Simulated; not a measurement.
# CoSc3C4, PBE with spin-orbit coupling: a self-consistent calculation at fixed positions

Program: an electronic-structure code (development build), plane waves with its own PAW datasets. The cell is strained, with displaced atoms. It was generated, and needn't be a real material.

## Input

Lengths are in Å, energies in eV and positions fractional. Keys for the starting density, mixing and convergence are left out.

```yaml
crystal:
  lattice:
    - [-0.071727, 4.407479, 0.072127]
    - [3.364172, -0.055684, -0.008223]
    - [1.660746, 2.077002, -5.936251]
  atoms:
    - { symbol: Co, position: [0.000269, 0.522926, 0.99451], spin: 3, spin_axis: [0.25531, 0.31931, -0.91261] }
    - { symbol: Sc, position: [0.497289, 0.022767, 0.994503] }
    - { symbol: Sc, position: [0.795148, 0.813662, 0.379819] }
    - { symbol: Sc, position: [0.167066, 0.176603, 0.616269] }
    - { symbol: C, position: [0.439157, 0.601155, 0.762419] }
    - { symbol: C, position: [0.783396, 0.614987, 0.743239] }
    - { symbol: C, position: [0.537932, 0.375495, 0.252313] }
    - { symbol: C, position: [0.211715, 0.375288, 0.246745] }
kpoints:
  mp_grid: { grid: [4, 6, 3], shift: [0.5, 0.5, 0.0] }
magnetization:
  noncollinear: true
  spin_orbit: true
scf:
  occupations: { method: fermi_dirac }
hamiltonian:
  pseudopotentials: { kind: paw_fr }
  xc: pbe
basis:
  ecutwfc: 420
```

## Result

- Free energy: -12541.0993 eV per cell, -1567.6374 eV per atom (its zero depends on the PAW datasets)
- Energy extrapolated to zero smearing: -12541.0414 eV per cell
- Valence electrons: 66
- k-points at the start of the run: 72
- Spin: spinor wavefunctions, with every site's spin moment under 0.01 μB

Electrons near each atom are the smooth valence density's integral over a sphere (radii in Å: Co 1.39, Sc 1.40, C 1.06). The spheres may overlap, only waves up to 11 Å⁻¹ are summed, and the values aren't ionic charges.

| Atom | Electrons |
|---|---|
| Co 1 | 17.19 |
| Sc 2 | 10.06 |
| Sc 3 | 9.90 |
| Sc 4 | 9.92 |
| C 5 | 4.09 |
| C 6 | 4.10 |
| C 7 | 4.13 |
| C 8 | 4.11 |

Long-wave Fourier components of the smooth valence density, as its integral over the cell times exp(-iG·r), in electrons:

| h k l | d, Å | Re | Im |
|---|---|---|---|
| 0 0 1 | 5.966 | 11.4 | 0.69 |
| 1 0 0 | 4.176 | 8.28 | 0.19 |
| 1 0 1 | 4.088 | 7.50 | 0.52 |
| 0 1 1 | 3.240 | -8.96 | 0.56 |
| 0 1 0 | 3.233 | -8.14 | 0.66 |
| 1 0 -1 | 3.001 | -2.33 | -1.86 |
| 0 0 2 | 2.983 | 10.6 | 1.48 |
| 1 0 2 | 2.905 | -1.16 | -1.45 |
| 1 -1 0 | 2.716 | -1.56 | -1.65 |
| 1 1 1 | 2.631 | -2.15 | 3.98 |
| 0 1 2 | 2.573 | -9.65 | 0.14 |
| 0 1 -1 | 2.563 | -10.7 | 1.17 |
| 1 -1 -1 | 2.494 | -24.6 | -2.20 |
| 1 -1 1 | 2.450 | -23.5 | -3.54 |

This state isn't known to be the ground state.
